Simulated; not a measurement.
# PdMg, revPBE: a self-consistent calculation at fixed positions

Program: an electronic-structure code (development build), plane waves with its own PAW datasets. The cell is strained, with displaced atoms. It was generated, and needn't be a real material.

## Input

Lengths are in Å, energies in eV and positions fractional. Keys for the starting density, mixing and convergence are left out.

```yaml
crystal:
  lattice:
    - [3.094858, -0.021035, -0.065071]
    - [-0.021035, 3.190154, 0.064802]
    - [-0.065071, 0.064802, 2.932038]
  atoms:
    - { symbol: Pd, position: [0.483263, 0.51981, 0.514597] }
    - { symbol: Mg, position: [0.991963, 0.942843, 0.030501] }
kpoints:
  mp_grid: { grid: [6, 6, 6], shift: [0.5, 0.0, 0.5] }
magnetization:
  spin_polarized: false
scf:
  occupations: { method: fermi_dirac }
  lower_state_search: "off"
hamiltonian:
  pseudopotentials: { kind: paw }
  xc: revpbe
basis:
  ecutwfc: 420
```

## Result

- Free energy: -8905.2236 eV per cell, -4452.6118 eV per atom (its zero depends on the PAW datasets)
- Energy extrapolated to zero smearing: -8905.2177 eV per cell
- Valence electrons: 28
- k-points at the start of the run: 108
- Spin: not polarised

Electrons near each atom are the smooth valence density's integral over a sphere (radii in Å: Pd 1.40, Mg 1.40). The spheres may overlap, only waves up to 11 Å⁻¹ are summed, and the values aren't ionic charges.

| Atom | Electrons |
|---|---|
| Pd 1 | 17.47 |
| Mg 2 | 9.49 |

Long-wave Fourier components of the smooth valence density, as its integral over the cell times exp(-iG·r), in electrons:

| h k l | d, Å | Re | Im |
|---|---|---|---|
| 0 1 0 | 3.188 | -5.27 | 4.14 |
| 1 0 0 | 3.092 | -4.69 | -0.90 |
| 0 0 1 | 2.928 | -4.47 | -0.31 |
| 1 -1 0 | 2.233 | 14.2 | 0.10 |
| 1 1 0 | 2.207 | 14.0 | 2.25 |
| 0 1 1 | 2.203 | 14.2 | -0.80 |
| 1 0 -1 | 2.173 | 14.0 | 3.07 |
| 0 1 -1 | 2.113 | 13.0 | 2.83 |
| 1 0 1 | 2.082 | 13.6 | -0.72 |
| 1 -1 -1 | 1.830 | -0.69 | -2.65 |
| 1 1 -1 | 1.763 | -1.61 | 2.55 |
| 1 1 1 | 1.761 | -0.78 | 1.79 |
| 1 -1 1 | 1.726 | -1.12 | -3.27 |
| 0 2 0 | 1.594 | 8.35 | 1.99 |

This state isn't known to be the ground state.
